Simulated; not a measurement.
# CaAl2Sb2, RPBE: a self-consistent calculation at fixed positions

Program: an electronic-structure code (development build), plane waves with its own PAW datasets. The cell is a known structure type with other elements put in, at an estimated volume. It was generated, and needn't be a real material.

## Input

Lengths are in Å, energies in eV and positions fractional. Keys for the starting density, mixing and convergence are left out.

```yaml
crystal:
  lattice:
    - [4.454702, 0.0, 0.0]
    - [-2.227351, 3.85789, 0.0]
    - [0.0, 0.0, 7.655849]
  atoms:
    - { symbol: Ca, position: [0.0, 0.0, 0.0] }
    - { symbol: Al, position: [0.3333, 0.6667, 0.6293] }
    - { symbol: Al, position: [0.6667, 0.3333, 0.3707] }
    - { symbol: Sb, position: [0.3333, 0.6667, 0.26217] }
    - { symbol: Sb, position: [0.6667, 0.3333, 0.73783] }
kpoints:
  mp_grid: { grid: [5, 5, 3], shift: [0.0, 0.0, 0.5] }
magnetization:
  spin_polarized: false
scf:
  occupations: { method: fermi_dirac, width: 0.0634 }
  lower_state_search: "off"
hamiltonian:
  pseudopotentials: { kind: paw }
  xc: rpbe
basis:
  ecutwfc: 420
```

## Result

- Free energy: -15889.2581 eV per cell, -3177.8516 eV per atom (its zero depends on the PAW datasets)
- Energy extrapolated to zero smearing: -15889.2448 eV per cell
- Valence electrons: 46
- k-points at the start of the run: 24
- Spin: not polarised

Electrons near each atom are the smooth valence density's integral over a sphere (radii in Å: Ca 1.40, Al 1.40, Sb 1.40). The spheres may overlap, only waves up to 11 Å⁻¹ are summed, and the values aren't ionic charges.

| Atom | Electrons |
|---|---|
| Ca 1 | 8.40 |
| Al 2 | 2.03 |
| Al 3 | 2.03 |
| Sb 4 | 13.28 |
| Sb 5 | 13.28 |

Long-wave Fourier components of the smooth valence density, as its integral over the cell times exp(-iG·r), in electrons:

| h k l | d, Å | Re | Im |
|---|---|---|---|
| 0 0 1 | 7.656 | 3.55 | 0.00 |
| 1 0 0 | 3.858 | -5.05 | 0.00 |
| 0 1 0 | 3.858 | -5.05 | 0.00 |
| 1 -1 0 | 3.858 | -5.06 | 0.00 |
| 0 0 2 | 3.828 | -14.4 | 0.00 |
| 1 0 1 | 3.445 | -8.64 | 0.00 |
| 1 0 -1 | 3.445 | 23.5 | 0.00 |
| 0 1 1 | 3.445 | 23.5 | 0.00 |
| 0 1 -1 | 3.445 | -8.64 | 0.00 |
| 1 -1 1 | 3.445 | 23.5 | 0.00 |
| 1 -1 -1 | 3.445 | -8.63 | 0.00 |
| 0 1 2 | 2.717 | 11.5 | 0.00 |
| 0 1 -2 | 2.717 | 14.9 | 0.00 |
| 1 0 2 | 2.717 | 14.9 | 0.00 |

This state isn't known to be the ground state.
